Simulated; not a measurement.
# Ge4Bi2, PBE: a self-consistent calculation at fixed positions

Program: an electronic-structure code (development build), plane waves with its own PAW datasets. The cell is a known structure type with other elements put in, at an estimated volume. It was generated, and needn't be a real material.

## Input

Lengths are in Å, energies in eV and positions fractional. Keys for the starting density, mixing and convergence are left out.

```yaml
crystal:
  lattice:
    - [5.182939, 0.0, 0.0]
    - [-2.591469, 4.488561, 0.0]
    - [0.0, 0.0, 6.189996]
  atoms:
    - { symbol: Ge, position: [0.0, 0.0, 0.0] }
    - { symbol: Ge, position: [0.0, 0.0, 0.5] }
    - { symbol: Ge, position: [0.3333, 0.6667, 0.75] }
    - { symbol: Ge, position: [0.6666, 0.3333, 0.25] }
    - { symbol: Bi, position: [0.3333, 0.6667, 0.25] }
    - { symbol: Bi, position: [0.6666, 0.3333, 0.75] }
kpoints:
  mp_grid: { grid: [4, 4, 3], shift: [0.0, 0.0, 0.0] }
magnetization:
  spin_polarized: false
scf:
  occupations: { method: gaussian, width: 0.2968 }
  lower_state_search: "off"
hamiltonian:
  pseudopotentials: { kind: paw }
  xc: pbe
basis:
  ecutwfc: 420
```

## Result

- Free energy: -41970.6643 eV per cell, -6995.1107 eV per atom (its zero depends on the PAW datasets)
- Energy extrapolated to zero smearing: -41970.5530 eV per cell
- Valence electrons: 86
- k-points at the start of the run: 14
- Spin: not polarised

Electrons near each atom are the smooth valence density's integral over a sphere (radii in Å: Ge 1.40, Bi 1.40). The spheres may overlap, only waves up to 11 Å⁻¹ are summed, and the values aren't ionic charges.

| Atom | Electrons |
|---|---|
| Ge 1 | 12.49 |
| Ge 2 | 12.49 |
| Ge 3 | 12.62 |
| Ge 4 | 12.62 |
| Bi 5 | 12.77 |
| Bi 6 | 12.77 |

Long-wave Fourier components of the smooth valence density, as its integral over the cell times exp(-iG·r), in electrons:

| h k l | d, Å | Re | Im |
|---|---|---|---|
| 0 1 0 | 4.489 | 0.60 | 0.00 |
| 1 0 0 | 4.489 | 0.59 | -0.01 |
| 1 -1 0 | 4.489 | 0.59 | -0.01 |
| 0 1 1 | 3.634 | -2.08 | 0.00 |
| 0 1 -1 | 3.634 | 2.08 | 0.00 |
| 1 -1 1 | 3.634 | -2.08 | 0.00 |
| 1 -1 -1 | 3.634 | 2.08 | 0.00 |
| 1 0 1 | 3.634 | 2.08 | 0.00 |
| 1 0 -1 | 3.634 | -2.08 | 0.00 |
| 0 0 2 | 3.095 | -16.3 | 0.00 |
| 1 -2 0 | 2.591 | 48.3 | 0.01 |
| 1 1 0 | 2.591 | 48.3 | 0.01 |
| 2 -1 0 | 2.591 | 48.3 | 0.02 |
| 0 1 2 | 2.548 | 32.4 | 0.00 |

This state isn't known to be the ground state.
